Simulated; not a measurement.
# Th2Se2, a composed functional: a self-consistent calculation at fixed positions

Program: an electronic-structure code (development build), plane waves with its own PAW datasets. The cell is a known structure type with other elements put in, then strained and with its atoms displaced. It was generated, and needn't be a real material.

## Input

Lengths are in Å, energies in eV and positions fractional. Keys for the starting density, mixing and convergence are left out.

```yaml
crystal:
  lattice:
    - [4.177345, 0.01477, 0.007101]
    - [0.01477, 4.118439, -0.008239]
    - [0.012623, -0.014644, 7.414572]
  atoms:
    - { symbol: Th, position: [0.120611, 0.579686, 0.173713] }
    - { symbol: Th, position: [0.460489, 0.971571, 0.792439] }
    - { symbol: Se, position: [0.0384, 0.527461, 0.679219] }
    - { symbol: Se, position: [0.473056, 0.966542, 0.330998] }
kpoints:
  mp_grid: { grid: [4, 5, 3], shift: [0.0, 0.5, 0.0] }
magnetization:
  spin_polarized: false
scf:
  occupations: { method: fermi_dirac, width: 0.0884 }
  lower_state_search: "off"
hamiltonian:
  pseudopotentials: { kind: paw }
  xc: { exchange: { rpbe: 0.7, slater: 0.3 }, correlation: lyp }
basis:
  ecutwfc: 420
```

## Result

- Free energy: -37049.2951 eV per cell, -9262.3238 eV per atom (its zero depends on the PAW datasets)
- Energy extrapolated to zero smearing: -37049.2581 eV per cell
- Valence electrons: 56
- k-points at the start of the run: 31
- Spin: not polarised

Electrons near each atom are the smooth valence density's integral over a sphere (radii in Å: Th 1.40, Se 1.40). The spheres may overlap, only waves up to 11 Å⁻¹ are summed, and the values aren't ionic charges.

| Atom | Electrons |
|---|---|
| Th 1 | 8.62 |
| Th 2 | 8.52 |
| Se 3 | 15.17 |
| Se 4 | 15.27 |

Long-wave Fourier components of the smooth valence density, as the integral over the cell of the density times exp(-iG·r), in electrons:

| h k l | d, Å | Re | Im |
|---|---|---|---|
| 0 0 1 | 7.415 | -6.54 | 1.20 |
| 1 0 0 | 4.177 | -1.78 | -11.4 |
| 0 1 0 | 4.118 | 0.60 | 9.15 |
| 0 0 2 | 3.707 | -21.8 | -0.73 |
| 1 0 1 | 3.645 | -0.01 | 13.0 |
| 1 0 -1 | 3.634 | 2.33 | -12.7 |
| 0 1 -1 | 3.606 | -3.09 | 11.5 |
| 0 1 1 | 3.594 | 0.31 | -12.9 |
| 1 1 0 | 2.943 | -24.0 | 2.16 |
| 1 -1 0 | 2.922 | -28.4 | 1.83 |
| 1 0 2 | 2.777 | -1.47 | -15.4 |
| 1 0 -2 | 2.768 | 2.23 | 24.5 |
| 0 1 -2 | 2.761 | -0.51 | -24.1 |
| 0 1 2 | 2.750 | 0.51 | 16.5 |

This state isn't known to be the ground state.
